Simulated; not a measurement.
# Au4Ca2, r2SCAN: a self-consistent calculation at fixed positions

Program: an electronic-structure code (development build), plane waves with its own PAW datasets. The cell is a known structure type with other elements put in, at an estimated volume. It was generated, and needn't be a real material.

## Input

Lengths are in Å, energies in eV and positions fractional. Keys for the starting density, mixing and convergence are left out.

```yaml
crystal:
  lattice:
    - [0.0, 4.638264, 0.0]
    - [3.597628, -2.319132, 4.033704]
    - [3.597628, 2.319132, -4.033704]
  atoms:
    - { symbol: Au, position: [0.33, 0.28, 0.12] }
    - { symbol: Au, position: [0.33, 0.88, 0.72] }
    - { symbol: Au, position: [0.67, 0.12, 0.28] }
    - { symbol: Au, position: [0.67, 0.72, 0.88] }
    - { symbol: Ca, position: [0.895, 0.645, 0.355] }
    - { symbol: Ca, position: [0.105, 0.355, 0.645] }
kpoints:
  mp_grid: { grid: [5, 4, 4], shift: [0.0, 0.5, 0.5] }
magnetization:
  spin_polarized: false
scf:
  occupations: { method: fermi_dirac, width: 0.0357 }
  lower_state_search: "off"
hamiltonian:
  pseudopotentials: { kind: paw }
  xc: r2scan
basis:
  ecutwfc: 500
```

## Result

- Free energy: -56300.8335 eV per cell, -9383.4722 eV per atom (its zero depends on the PAW datasets)
- Energy extrapolated to zero smearing: -56300.8287 eV per cell
- Valence electrons: 96
- k-points at the start of the run: 26
- Spin: not polarised

Electrons near each atom are the smooth valence density's integral over a sphere (radii in Å: Au 1.40, Ca 1.40). The spheres may overlap, only waves up to 11 Å⁻¹ are summed, and the values aren't ionic charges.

| Atom | Electrons |
|---|---|
| Au 1 | 17.96 |
| Au 2 | 17.96 |
| Au 3 | 17.96 |
| Au 4 | 17.96 |
| Ca 5 | 8.45 |
| Ca 6 | 8.45 |

Long-wave Fourier components of the smooth valence density, as its integral over the cell times exp(-iG·r), in electrons:

| h k l | d, Å | Re | Im |
|---|---|---|---|
| 0 1 0 | 5.370 | 7.80 | 0.00 |
| 0 0 1 | 5.370 | 7.80 | 0.00 |
| 0 1 -1 | 4.034 | 27.6 | 0.00 |
| 1 0 0 | 4.021 | -16.9 | 0.00 |
| 1 -1 1 | 4.021 | 16.9 | 0.00 |
| 1 0 1 | 3.898 | -0.02 | 0.00 |
| 1 -1 0 | 3.898 | -0.02 | 0.00 |
| 0 1 1 | 3.598 | -31.1 | 0.00 |
| 1 0 -1 | 2.803 | -21.5 | 0.00 |
| 1 1 0 | 2.803 | -21.5 | 0.00 |
| 1 -2 1 | 2.803 | 21.5 | 0.00 |
| 1 -1 2 | 2.803 | 21.5 | 0.00 |
| 0 2 0 | 2.685 | -20.9 | 0.00 |
| 0 0 2 | 2.685 | -20.9 | 0.00 |

This state isn't known to be the ground state.
